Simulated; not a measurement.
# Ge2ZnCdNa4, a composed functional: a self-consistent calculation at fixed positions

Program: an electronic-structure code (development build), plane waves with its own PAW datasets. The cell is a crystal's, with a point defect. It was generated, and needn't be a real material.

## Input

Lengths are in Å, energies in eV and positions fractional. Keys for the starting density, mixing and convergence are left out.

```yaml
crystal:
  lattice:
    - [4.452611, 3.57474, 0.011318]
    - [4.5582, -3.705551, -0.094719]
    - [0.049903, -0.078604, -5.5177]
  atoms:
    - { symbol: Ge, position: [0.752053, 0.206407, 0.656333] }
    - { symbol: Ge, position: [0.231297, 0.782949, 0.202353] }
    - { symbol: Zn, position: [0.468498, 0.538675, 0.982051] }
    - { symbol: Cd, position: [0.485354, 0.488036, 0.522879] }
    - { symbol: Na, position: [0.267903, 0.992428, 0.741643] }
    - { symbol: Na, position: [0.697051, 0.962048, 0.233435] }
    - { symbol: Na, position: [0.007789, 0.335239, 0.248934] }
    - { symbol: Na, position: [0.961106, 0.715315, 0.760493] }
kpoints:
  mp_grid: { grid: [3, 3, 3], shift: [0.0, 0.0, 0.5] }
magnetization:
  spin_polarized: false
scf:
  occupations: { method: methfessel_paxton, width: 0.0116 }
  lower_state_search: "off"
hamiltonian:
  pseudopotentials: { kind: paw }
  xc: { exchange: r2scan, correlation: pbe }
basis:
  ecutwfc: 500
```

## Result

- Free energy: -26151.0514 eV per cell, -3268.8814 eV per atom (its zero depends on the PAW datasets)
- Energy extrapolated to zero smearing: -26151.0514 eV per cell
- Valence electrons: 96
- k-points at the start of the run: 14
- Spin: not polarised

Electrons near each atom are the smooth valence density's integral over a sphere (radii in Å: Ge 1.40, Zn 1.40, Cd 1.40, Na 1.40). The spheres may overlap, only waves up to 11 Å⁻¹ are summed, and the values aren't ionic charges.

| Atom | Electrons |
|---|---|
| Ge 1 | 13.30 |
| Ge 2 | 13.14 |
| Zn 3 | 11.39 |
| Cd 4 | 19.19 |
| Na 5 | 8.31 |
| Na 6 | 8.28 |
| Na 7 | 8.27 |
| Na 8 | 8.28 |

Long-wave Fourier components of the smooth valence density, as its integral over the cell times exp(-iG·r), in electrons:

| h k l | d, Å | Re | Im |
|---|---|---|---|
| 0 1 0 | 5.741 | -12.0 | 4.64 |
| 1 0 0 | 5.582 | -14.0 | -2.48 |
| 0 0 1 | 5.515 | -9.04 | 2.17 |
| 1 1 0 | 4.503 | 37.2 | 3.54 |
| 0 1 1 | 4.046 | 13.0 | 12.9 |
| 1 0 -1 | 3.945 | 14.3 | -5.69 |
| 0 1 -1 | 3.912 | -1.88 | 13.9 |
| 1 0 1 | 3.902 | -0.82 | -11.8 |
| 1 -1 0 | 3.638 | -2.28 | 3.09 |
| 1 1 1 | 3.519 | -11.3 | 2.38 |
| 1 1 -1 | 3.458 | -5.72 | -8.82 |
| 1 -1 -1 | 3.077 | -23.5 | -5.16 |
| 1 -1 1 | 2.998 | 16.7 | 8.41 |
| 0 2 0 | 2.870 | 6.82 | 3.57 |

This state isn't known to be the ground state.
